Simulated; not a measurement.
# CHf, PBEsol with spin-orbit coupling: a self-consistent calculation at fixed positions

Program: an electronic-structure code (development build), plane waves with its own PAW datasets. The cell is a known structure type with other elements put in, at an estimated volume, with no exact symmetry. It was generated, and needn't be a real material.

## Input

Lengths are in Å, energies in eV and positions fractional. Keys for the starting density, mixing and convergence are left out.

```yaml
crystal:
  lattice:
    - [0.02367105, 2.47327943, 2.42211691]
    - [2.44178241, 0.02963284, 2.41615412]
    - [2.47676365, 2.50229888, -0.0053484]
  atoms:
    - { symbol: C, position: [0.870803, 0.953031, 0.034039] }
    - { symbol: Hf, position: [0.569968, 0.402859, 0.485213] }
kpoints:
  mp_grid: { grid: [6, 6, 6], shift: [0.0, 0.0, 0.0] }
magnetization:
  noncollinear: true
  spin_orbit: true
scf:
  occupations: { method: cold, width: 0.2313 }
hamiltonian:
  pseudopotentials: { kind: paw_fr }
  xc: pbesol
basis:
  ecutwfc: 420
```

## Result

- Free energy: -15863.8244 eV per cell, -7931.9122 eV per atom (its zero depends on the PAW datasets)
- Energy extrapolated to zero smearing: -15863.8244 eV per cell
- Valence electrons: 30
- k-points at the start of the run: 112
- Spin: spinor wavefunctions, with every site's spin moment under 0.01 μB

Electrons near each atom are the smooth valence density's integral over a sphere (radii in Å: C 1.06, Hf 1.40). The spheres may overlap, only waves up to 11 Å⁻¹ are summed, and the values aren't ionic charges.

| Atom | Electrons |
|---|---|
| C 1 | 3.83 |
| Hf 2 | 24.16 |

Long-wave Fourier components of the smooth valence density, as its integral over the cell times exp(-iG·r), in electrons:

| h k l | d, Å | Re | Im |
|---|---|---|---|
| 0 0 1 | 2.852 | -14.4 | -2.06 |
| 1 1 1 | 2.844 | -14.7 | -2.55 |
| 1 0 0 | 2.808 | -13.5 | 8.79 |
| 0 1 0 | 2.799 | -11.4 | -8.84 |
| 1 0 1 | 2.472 | 15.7 | -4.01 |
| 0 1 1 | 2.447 | 13.2 | 9.76 |
| 1 1 0 | 2.422 | 15.3 | 4.14 |
| 1 1 2 | 1.760 | 10.2 | 4.07 |
| 2 1 1 | 1.730 | 9.73 | -0.99 |
| 0 1 -1 | 1.730 | 9.25 | 5.28 |
| 1 0 -1 | 1.725 | 8.96 | -4.40 |
| 1 -1 0 | 1.719 | 5.58 | -8.22 |
| 1 2 1 | 1.717 | 6.57 | 8.23 |
| 1 0 2 | 1.497 | -7.27 | 2.08 |

This state isn't known to be the ground state.
